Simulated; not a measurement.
# Cu2Yb2As4, PBE: a self-consistent calculation at fixed positions

Program: an electronic-structure code (development build), plane waves with its own PAW datasets. The cell matches entry 1536173 of the Crystallography Open Database, at 1.003 times its volume per atom.

## Input

Lengths are in Å, energies in eV and positions fractional. Keys for the starting density, mixing and convergence are left out.

```yaml
crystal:
  lattice:
    - [3.84616, 0.0, 0.0]
    - [0.0, 3.84616, 0.0]
    - [0.0, 0.0, 9.75355]
  atoms:
    - { symbol: Cu, position: [0.75, 0.25, 0.5] }
    - { symbol: Cu, position: [0.25, 0.75, 0.5] }
    - { symbol: Yb, position: [0.25, 0.25, 0.23624] }
    - { symbol: Yb, position: [0.75, 0.75, 0.76376] }
    - { symbol: As, position: [0.75, 0.25, 0.0] }
    - { symbol: As, position: [0.25, 0.75, 0.0] }
    - { symbol: As, position: [0.75, 0.75, 0.33484] }
    - { symbol: As, position: [0.25, 0.25, 0.66516] }
kpoints:
  mp_grid: { grid: [5, 5, 2], shift: [0.0, 0.0, 0.5] }
magnetization:
  spin_polarized: false
scf:
  occupations: { method: fermi_dirac }
  lower_state_search: "off"
hamiltonian:
  pseudopotentials: { kind: paw }
  xc: pbe
basis:
  ecutwfc: 420
```

## Result

- Free energy: -60270.2221 eV per cell, -7533.7778 eV per atom (its zero depends on the PAW datasets)
- Energy extrapolated to zero smearing: -60270.0872 eV per cell
- Valence electrons: 146
- k-points at the start of the run: 6
- Spin: not polarised

Electrons near each atom are the smooth valence density's integral over a sphere (radii in Å: Cu 1.40, Yb 1.40, As 1.40). The spheres may overlap, only waves up to 11 Å⁻¹ are summed, and the values aren't ionic charges.

| Atom | Electrons |
|---|---|
| Cu 1 | 18.72 |
| Cu 2 | 18.72 |
| Yb 3 | 22.13 |
| Yb 4 | 22.13 |
| As 5 | 14.06 |
| As 6 | 14.06 |
| As 7 | 14.31 |
| As 8 | 14.31 |

Long-wave Fourier components of the smooth valence density, as its integral over the cell times exp(-iG·r), in electrons:

| h k l | d, Å | Re | Im |
|---|---|---|---|
| 0 0 1 | 9.754 | -18.8 | 0.00 |
| 0 0 2 | 4.877 | 6.96 | 0.00 |
| 0 1 1 | 3.578 | -16.6 | 0.00 |
| 0 1 -1 | 3.578 | 16.6 | 0.00 |
| 1 0 1 | 3.578 | -16.6 | 0.00 |
| 1 0 -1 | 3.578 | 16.6 | 0.00 |
| 0 0 3 | 3.251 | 3.18 | 0.00 |
| 0 1 2 | 3.020 | -23.4 | 0.00 |
| 0 1 -2 | 3.020 | 23.4 | 0.00 |
| 1 0 2 | 3.020 | -23.4 | 0.00 |
| 1 0 -2 | 3.020 | 23.4 | 0.00 |
| 1 1 0 | 2.720 | -3.00 | 0.00 |
| 1 -1 0 | 2.720 | 3.00 | 0.00 |
| 1 1 1 | 2.620 | -2.26 | 0.00 |

This state isn't known to be the ground state.
